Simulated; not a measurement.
# Cd2W2O8, a composed functional: a self-consistent calculation at fixed positions

Program: an electronic-structure code (development build), plane waves with its own PAW datasets. The cell matches entry 9013913 of the Crystallography Open Database, at 0.999 times its volume per atom.

## Input

Lengths are in Å, energies in eV and positions fractional. Keys for the starting density, mixing and convergence are left out.

```yaml
crystal:
  lattice:
    - [5.02857519, 0.0, 0.0]
    - [0.0, 5.85447694, 0.0]
    - [-0.13267602, 0.0, 5.0667168]
  atoms:
    - { symbol: Cd, position: [0.5, 0.6979, 0.25] }
    - { symbol: Cd, position: [0.5, 0.3021, 0.75] }
    - { symbol: W, position: [0.0, 0.1784, 0.25] }
    - { symbol: W, position: [0.0, 0.8216, 0.75] }
    - { symbol: O, position: [0.203, 0.096, 0.952] }
    - { symbol: O, position: [0.797, 0.096, 0.548] }
    - { symbol: O, position: [0.797, 0.904, 0.048] }
    - { symbol: O, position: [0.203, 0.904, 0.452] }
    - { symbol: O, position: [0.241, 0.371, 0.382] }
    - { symbol: O, position: [0.759, 0.371, 0.118] }
    - { symbol: O, position: [0.759, 0.629, 0.618] }
    - { symbol: O, position: [0.241, 0.629, 0.882] }
kpoints:
  mp_grid: { grid: [4, 3, 4], shift: [0.0, 0.5, 0.0] }
magnetization:
  spin_polarized: false
scf:
  occupations: { method: fermi_dirac, width: 0.058 }
  lower_state_search: "off"
hamiltonian:
  pseudopotentials: { kind: paw }
  xc: { exchange: { rpw86: 0.49, rpbe: 0.51 }, correlation: pbesol }
basis:
  ecutwfc: 420
```

## Result

- Free energy: -42047.9209 eV per cell, -3503.9934 eV per atom (its zero depends on the PAW datasets)
- Energy extrapolated to zero smearing: -42047.9209 eV per cell
- Valence electrons: 116
- k-points at the start of the run: 20
- Spin: not polarised

Electrons near each atom are the smooth valence density's integral over a sphere (radii in Å: Cd 1.40, W 1.40, O 0.95). The spheres may overlap, only waves up to 11 Å⁻¹ are summed, and the values aren't ionic charges.

| Atom | Electrons |
|---|---|
| Cd 1 | 18.67 |
| Cd 2 | 18.67 |
| W 3 | 13.70 |
| W 4 | 13.70 |
| O 5 | 5.80 |
| O 6 | 5.80 |
| O 7 | 5.80 |
| O 8 | 5.80 |
| O 9 | 5.79 |
| O 10 | 5.79 |
| O 11 | 5.79 |
| O 12 | 5.79 |

Long-wave Fourier components of the smooth valence density, as its integral over the cell times exp(-iG·r), in electrons:

| h k l | d, Å | Re | Im |
|---|---|---|---|
| 0 1 0 | 5.854 | 1.49 | 0.00 |
| 1 0 0 | 5.027 | -5.22 | 0.00 |
| 0 1 1 | 3.831 | 6.55 | 0.00 |
| 0 1 -1 | 3.831 | -6.55 | 0.00 |
| 1 1 0 | 3.814 | 21.5 | 0.00 |
| 1 -1 0 | 3.814 | 21.5 | 0.00 |
| 1 1 -1 | 3.077 | 38.8 | 0.00 |
| 1 -1 -1 | 3.077 | -38.8 | 0.00 |
| 1 1 1 | 3.018 | -37.8 | 0.00 |
| 1 -1 1 | 3.018 | 37.8 | 0.00 |
| 0 2 0 | 2.927 | -24.3 | 0.00 |
| 0 2 1 | 2.535 | -8.50 | 0.00 |
| 0 2 -1 | 2.535 | 8.50 | 0.00 |
| 0 0 2 | 2.533 | -20.9 | 0.00 |

This state isn't known to be the ground state.
